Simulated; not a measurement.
# NbH2, PBEsol: a self-consistent calculation at fixed positions

Program: an electronic-structure code (development build), plane waves with its own PAW datasets. The cell is strained, with displaced atoms. It was generated, and needn't be a real material.

## Input

Lengths are in Å, energies in eV and positions fractional. Keys for the starting density, mixing and convergence are left out.

```yaml
crystal:
  lattice:
    - [-0.007736, 2.285967, 2.333531]
    - [2.300295, -0.017513, 2.343308]
    - [2.319708, 2.315156, -0.036925]
  atoms:
    - { symbol: Nb, position: [0.989091, 0.983639, 0.949666] }
    - { symbol: H, position: [0.198263, 0.273015, 0.209832] }
    - { symbol: H, position: [0.743144, 0.843189, 0.598941] }
kpoints:
  mp_grid: { grid: [7, 7, 7], shift: [0.5, 0.5, 0.5] }
magnetization:
  spin_polarized: false
scf:
  occupations: { method: cold, width: 0.1085 }
  lower_state_search: "off"
hamiltonian:
  pseudopotentials: { kind: paw }
  xc: pbesol
basis:
  ecutwfc: 420
```

## Result

- Free energy: -4527.3354 eV per cell, -1509.1118 eV per atom (its zero depends on the PAW datasets)
- Energy extrapolated to zero smearing: -4527.3355 eV per cell
- Valence electrons: 15
- k-points at the start of the run: 172
- Spin: not polarised

Electrons near each atom are the smooth valence density's integral over a sphere (radii in Å: Nb 1.40, H 0.66). The spheres may overlap, only waves up to 11 Å⁻¹ are summed, and the values aren't ionic charges.

| Atom | Electrons |
|---|---|
| Nb 1 | 11.44 |
| H 2 | 0.72 |
| H 3 | 0.74 |

Long-wave Fourier components of the smooth valence density, as its integral over the cell times exp(-iG·r), in electrons:

| h k l | d, Å | Re | Im |
|---|---|---|---|
| 0 0 1 | 2.719 | 5.33 | 1.60 |
| 0 1 0 | 2.689 | 6.12 | 0.54 |
| 1 0 0 | 2.674 | 6.01 | 0.44 |
| 1 1 1 | 2.663 | 5.12 | 2.71 |
| 1 1 0 | 2.356 | 3.88 | 1.04 |
| 0 1 1 | 2.314 | 3.36 | 1.71 |
| 1 0 1 | 2.309 | 3.71 | 1.05 |
| 0 1 -1 | 1.666 | 2.72 | -1.00 |
| 1 0 -1 | 1.661 | 2.88 | -0.85 |
| 1 2 1 | 1.641 | 2.60 | 1.35 |
| 1 1 2 | 1.638 | 1.93 | 2.21 |
| 2 1 1 | 1.633 | 2.51 | 1.59 |
| 1 -1 0 | 1.630 | 2.88 | 0.26 |
| 1 1 -1 | 1.429 | 1.69 | -0.44 |

This state isn't known to be the ground state.
